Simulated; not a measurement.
# RuNaO2, PBE0: a self-consistent calculation at fixed positions

Program: an electronic-structure code (development build), plane waves with its own PAW datasets. The cell is strained, with displaced atoms. It was generated, and needn't be a real material.

## Input

Lengths are in Å, energies in eV and positions fractional. Keys for the starting density, mixing and convergence are left out.

```yaml
crystal:
  lattice:
    - [1.52993, 2.649116, -0.003786]
    - [-1.516525, 2.641377, 0.001033]
    - [-0.013244, -1.766389, 5.555824]
  atoms:
    - { symbol: Ru, position: [0.509371, 0.522803, 0.477482], spin: 2.0 }
    - { symbol: Na, position: [0.03224, 0.069578, 0.063062] }
    - { symbol: O, position: [0.289539, 0.166946, 0.725191] }
    - { symbol: O, position: [0.746499, 0.742253, 0.322642] }
kpoints:
  mp_grid: { grid: [7, 7, 3], shift: [0, 0, 0] }
magnetization:
  spin_polarized: true
scf:
  occupations: { method: fermi_dirac }
hamiltonian:
  pseudopotentials: { kind: paw }
  xc: pbe0
basis:
  ecutwfc: 420
```

## Result

- Free energy: -8498.7971 eV per cell, -2124.6993 eV per atom (its zero depends on the PAW datasets)
- Energy extrapolated to zero smearing: -8498.7971 eV per cell
- Valence electrons: 37
- k-points at the start of the run: 74
- Spin: collinear
- Total spin moment of the cell: about 1.0 μB

Electrons near each atom are the smooth valence density's integral over a sphere (radii in Å: Ru 1.40, Na 1.40, O 0.95). The spheres may overlap, only waves up to 11 Å⁻¹ are summed, and the values aren't ionic charges. The spin moments are the program's own, from other spheres that don't overlap.

| Atom | Electrons | Spin moment, μB |
|---|---|---|
| Ru 1 | 15.87 | 0.47 |
| Na 2 | 8.57 | 0.00 |
| O 3 | 5.63 | 0.08 |
| O 4 | 5.98 | 0.09 |

Long-wave Fourier components of the smooth valence density, as the integral over the cell of the density times exp(-iG·r), in electrons:

| h k l | d, Å | Re | Im |
|---|---|---|---|
| 0 0 1 | 5.555 | -9.29 | -4.38 |
| 0 0 2 | 2.777 | 6.24 | 0.04 |
| 1 1 -1 | 2.613 | -0.27 | 1.79 |
| 1 0 0 | 2.612 | -3.24 | -0.66 |
| 0 1 0 | 2.603 | -0.75 | -0.93 |
| 1 0 -1 | 2.524 | 6.86 | -0.70 |
| 1 1 0 | 2.521 | 5.17 | -6.67 |
| 0 1 -1 | 2.510 | 6.70 | -5.86 |
| 1 1 -2 | 2.234 | 17.3 | 0.38 |
| 1 0 1 | 2.230 | 18.0 | -4.39 |
| 0 1 1 | 2.229 | 16.7 | -3.43 |
| 1 0 -2 | 2.075 | 2.87 | 5.93 |
| 1 1 1 | 2.071 | -0.97 | -4.22 |
| 0 1 -2 | 2.064 | 1.49 | 5.68 |

This state isn't known to be the ground state.
